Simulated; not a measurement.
# HCl6K2, PBE: a self-consistent calculation at fixed positions

Program: an electronic-structure code (development build), plane waves with its own PAW datasets. The cell is a known structure type with other elements put in, then strained and with its atoms displaced. It was generated, and needn't be a real material.

## Input

Lengths are in Å, energies in eV and positions fractional. Keys for the starting density, mixing and convergence are left out.

```yaml
crystal:
  lattice:
    - [0.046989, 4.992728, 4.933099]
    - [4.840201, -0.012309, 4.992396]
    - [4.858621, 5.070446, -0.030729]
  atoms:
    - { symbol: H, position: [0.006826, 0.008355, 0.989182] }
    - { symbol: Cl, position: [0.744893, 0.250383, 0.243984] }
    - { symbol: Cl, position: [0.229148, 0.744704, 0.236417] }
    - { symbol: Cl, position: [0.258668, 0.774239, 0.749307] }
    - { symbol: Cl, position: [0.769625, 0.222236, 0.756553] }
    - { symbol: Cl, position: [0.243328, 0.241606, 0.754573] }
    - { symbol: Cl, position: [0.780655, 0.759654, 0.216547] }
    - { symbol: K, position: [0.260296, 0.242509, 0.252083] }
    - { symbol: K, position: [0.751647, 0.768069, 0.704063] }
kpoints:
  mp_grid: { grid: [3, 3, 3], shift: [0.5, 0.5, 0.5] }
magnetization:
  spin_polarized: false
scf:
  occupations: { method: fermi_dirac }
  lower_state_search: "off"
hamiltonian:
  pseudopotentials: { kind: paw }
  xc: pbe
basis:
  ecutwfc: 420
```

## Result

- Free energy: -9572.3576 eV per cell, -1063.5953 eV per atom (its zero depends on the PAW datasets)
- Energy extrapolated to zero smearing: -9572.0860 eV per cell
- Valence electrons: 61
- k-points at the start of the run: 14
- Spin: not polarised

Electrons near each atom are the smooth valence density's integral over a sphere (radii in Å: H 0.66, Cl 1.28, K 1.40). The spheres may overlap, only waves up to 11 Å⁻¹ are summed, and the values aren't ionic charges.

| Atom | Electrons |
|---|---|
| H 1 | 0.32 |
| Cl 2 | 5.99 |
| Cl 3 | 6.01 |
| Cl 4 | 5.99 |
| Cl 5 | 6.00 |
| Cl 6 | 6.00 |
| Cl 7 | 6.00 |
| K 8 | 7.79 |
| K 9 | 7.79 |

Long-wave Fourier components of the smooth valence density, as its integral over the cell times exp(-iG·r), in electrons:

| h k l | d, Å | Re | Im |
|---|---|---|---|
| 0 0 1 | 5.757 | 0.87 | -0.10 |
| 0 1 0 | 5.729 | 4.25 | -0.09 |
| 1 1 1 | 5.713 | 5.74 | 0.14 |
| 1 0 0 | 5.640 | 2.65 | -0.09 |
| 1 0 1 | 5.037 | -1.72 | -1.36 |
| 1 1 0 | 4.977 | -2.12 | 1.98 |
| 0 1 1 | 4.825 | -2.13 | 1.47 |
| 0 1 -1 | 3.573 | 3.23 | -2.74 |
| 2 1 1 | 3.509 | 3.65 | -0.93 |
| 1 1 2 | 3.508 | 3.20 | 2.25 |
| 1 2 1 | 3.475 | 3.59 | 3.36 |
| 1 -1 0 | 3.462 | 3.60 | -0.35 |
| 1 0 -1 | 3.454 | 3.57 | -0.56 |
| 1 0 2 | 3.047 | 3.27 | 0.83 |

This state isn't known to be the ground state.
